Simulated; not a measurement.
# Al2HgSe4, r2SCAN: a self-consistent calculation at fixed positions

Program: an electronic-structure code (development build), plane waves with its own PAW datasets. The cell matches entry 1537368 of the Crystallography Open Database, at 1.037 times its volume per atom.

## Input

Lengths are in Å, energies in eV and positions fractional. Keys for the starting density, mixing and convergence are left out.

```yaml
crystal:
  lattice:
    - [0.0, 5.777584, 0.0]
    - [5.777584, 0.0, 0.0]
    - [2.888792, 2.888792, -5.435463]
  atoms:
    - { symbol: Al, position: [0.75, 0.25, 0.5], spin: 0.1429 }
    - { symbol: Hg, position: [0.0, 0.0, 0.0], spin: 0.1429 }
    - { symbol: Se, position: [0.403, 0.413, 0.724], spin: 0.1429 }
    - { symbol: Se, position: [0.587, 0.127, 0.276], spin: 0.1429 }
    - { symbol: Se, position: [0.873, 0.863, 0.724], spin: 0.1429 }
    - { symbol: Se, position: [0.137, 0.597, 0.276], spin: 0.1429 }
    - { symbol: Al, position: [0.5, 0.5, 0.0], spin: 0.1429 }
kpoints:
  mp_grid: { grid: [4, 4, 4], shift: [0.0, 0.0, 0.0] }
magnetization:
  spin_polarized: true
scf:
  occupations: { method: fermi_dirac, width: 0.0827 }
hamiltonian:
  pseudopotentials: { kind: paw }
  xc: r2scan
basis:
  ecutwfc: 500
total_charge: 1.0
```

## Result

- Free energy: -36832.6517 eV per cell, -5261.8074 eV per atom (its zero depends on the PAW datasets)
- Energy extrapolated to zero smearing: -36832.5881 eV per cell
- Valence electrons: 89
- k-points at the start of the run: 14
- Spin: collinear
- Total spin moment of the cell: about 0.5 μB

Electrons near each atom are the smooth valence density's integral over a sphere (radii in Å: Al 1.40, Hg 1.40, Se 1.40). The spheres may overlap, only waves up to 11 Å⁻¹ are summed, and the values aren't ionic charges. The spin moments are the program's own, from other spheres that don't overlap.

| Atom | Electrons | Spin moment, μB |
|---|---|---|
| Al 1 | 2.11 | 0.00 |
| Hg 2 | 18.52 | 0.02 |
| Se 3 | 15.04 | 0.06 |
| Se 4 | 15.04 | 0.06 |
| Se 5 | 15.04 | 0.06 |
| Se 6 | 15.04 | 0.06 |
| Al 7 | 2.15 | 0.00 |

Long-wave Fourier components of the smooth valence density, as its integral over the cell times exp(-iG·r), in electrons:

| h k l | d, Å | Re | Im |
|---|---|---|---|
| 0 0 1 | 5.436 | 7.87 | 0.00 |
| 0 1 0 | 5.102 | 10.6 | -0.21 |
| 0 1 1 | 5.102 | 10.6 | 0.21 |
| 1 0 0 | 5.102 | 10.6 | 0.21 |
| 1 0 1 | 5.102 | 10.6 | -0.21 |
| 1 1 1 | 4.085 | 15.9 | 0.00 |
| 1 -1 0 | 4.085 | 15.9 | 0.00 |
| 1 1 0 | 3.266 | 14.4 | 44.5 |
| 1 1 2 | 3.266 | 14.4 | -44.5 |
| 1 -1 1 | 3.266 | 14.4 | 44.5 |
| 1 -1 -1 | 3.266 | 14.4 | -44.5 |
| 0 1 2 | 3.070 | 17.0 | -1.09 |
| 0 1 -1 | 3.070 | 17.0 | 1.09 |
| 1 0 2 | 3.070 | 17.0 | 1.09 |

This state isn't known to be the ground state.
